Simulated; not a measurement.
# Mn2S4K4, r2SCAN +U: a self-consistent calculation at fixed positions

Program: an electronic-structure code (development build), plane waves with its own PAW datasets. The cell is strained, with displaced atoms. It was generated, and needn't be a real material.

## Input

Lengths are in Å, energies in eV and positions fractional. Keys for the starting density, mixing and convergence are left out.

```yaml
crystal:
  lattice:
    - [-0.018089, 0.017392, 6.272952]
    - [7.014588, -0.011193, -0.020293]
    - [3.506137, 6.355195, -3.12884]
  atoms:
    - { symbol: Mn, position: [0.251812, 0.985247, 0.014379] }
    - { symbol: Mn, position: [0.765807, 0.991997, 0.996493] }
    - { symbol: S, position: [0.885096, 0.297163, 0.780697] }
    - { symbol: S, position: [0.093312, 0.697792, 0.22837] }
    - { symbol: S, position: [0.611318, 0.087889, 0.207487] }
    - { symbol: S, position: [0.403681, 0.912502, 0.786029] }
    - { symbol: K, position: [0.139899, 0.185803, 0.300884] }
    - { symbol: K, position: [0.84883, 0.783483, 0.718612] }
    - { symbol: K, position: [0.380391, 0.481369, 0.714348] }
    - { symbol: K, position: [0.642169, 0.505029, 0.296216] }
kpoints:
  mp_grid: { grid: [3, 3, 3], shift: [0.0, 0.0, 0.5] }
magnetization:
  spin_polarized: false
scf:
  occupations: { method: fermi_dirac }
  lower_state_search: "off"
hamiltonian:
  pseudopotentials: { kind: paw }
  xc: r2scan
  hubbard:
    projectors: all-electron-ortho-atomic
    sites: [{ species: Mn, l: d, u_eff: 3.71 }]
basis:
  ecutwfc: 500
```

## Result

- Free energy: -17602.7830 eV per cell, -1760.2783 eV per atom (its zero depends on the PAW datasets)
- Energy extrapolated to zero smearing: -17602.7650 eV per cell
- Valence electrons: 90
- k-points at the start of the run: 14
- Spin: not polarised

Electrons near each atom are the smooth valence density's integral over a sphere (radii in Å: Mn 1.40, S 1.32, K 1.40). The spheres may overlap, only waves up to 11 Å⁻¹ are summed, and the values aren't ionic charges.

| Atom | Electrons |
|---|---|
| Mn 1 | 14.11 |
| Mn 2 | 14.22 |
| S 3 | 5.31 |
| S 4 | 5.34 |
| S 5 | 5.31 |
| S 6 | 5.31 |
| K 7 | 7.83 |
| K 8 | 7.83 |
| K 9 | 7.84 |
| K 10 | 7.84 |

Eigenvalues of the Hubbard occupation matrices (for one spin):

- Mn 1 3d: 0.07 0.08 0.76 0.97 0.99
- Mn 2 3d: 0.13 0.14 0.56 0.99 0.99

Long-wave Fourier components of the smooth valence density, as its integral over the cell times exp(-iG·r), in electrons:

| h k l | d, Å | Re | Im |
|---|---|---|---|
| 0 0 1 | 6.369 | 23.6 | -0.54 |
| 0 1 0 | 6.153 | 22.1 | 1.63 |
| 0 1 1 | 6.136 | 22.8 | 0.34 |
| 1 0 0 | 5.640 | 0.09 | 1.83 |
| 1 0 -1 | 5.615 | 3.07 | 2.29 |
| 1 -1 -1 | 4.689 | 1.39 | -0.26 |
| 1 1 0 | 4.662 | 2.18 | -0.87 |
| 1 -1 0 | 3.788 | 7.08 | -1.80 |
| 1 1 1 | 3.766 | -5.07 | 0.29 |
| 1 -1 -2 | 3.765 | -3.09 | 0.06 |
| 1 1 -1 | 3.759 | 7.11 | 2.04 |
| 0 1 -1 | 3.638 | 32.5 | 3.69 |
| 0 1 2 | 3.627 | 31.9 | -0.66 |
| 1 0 1 | 3.525 | -1.19 | -1.06 |

This state isn't known to be the ground state.
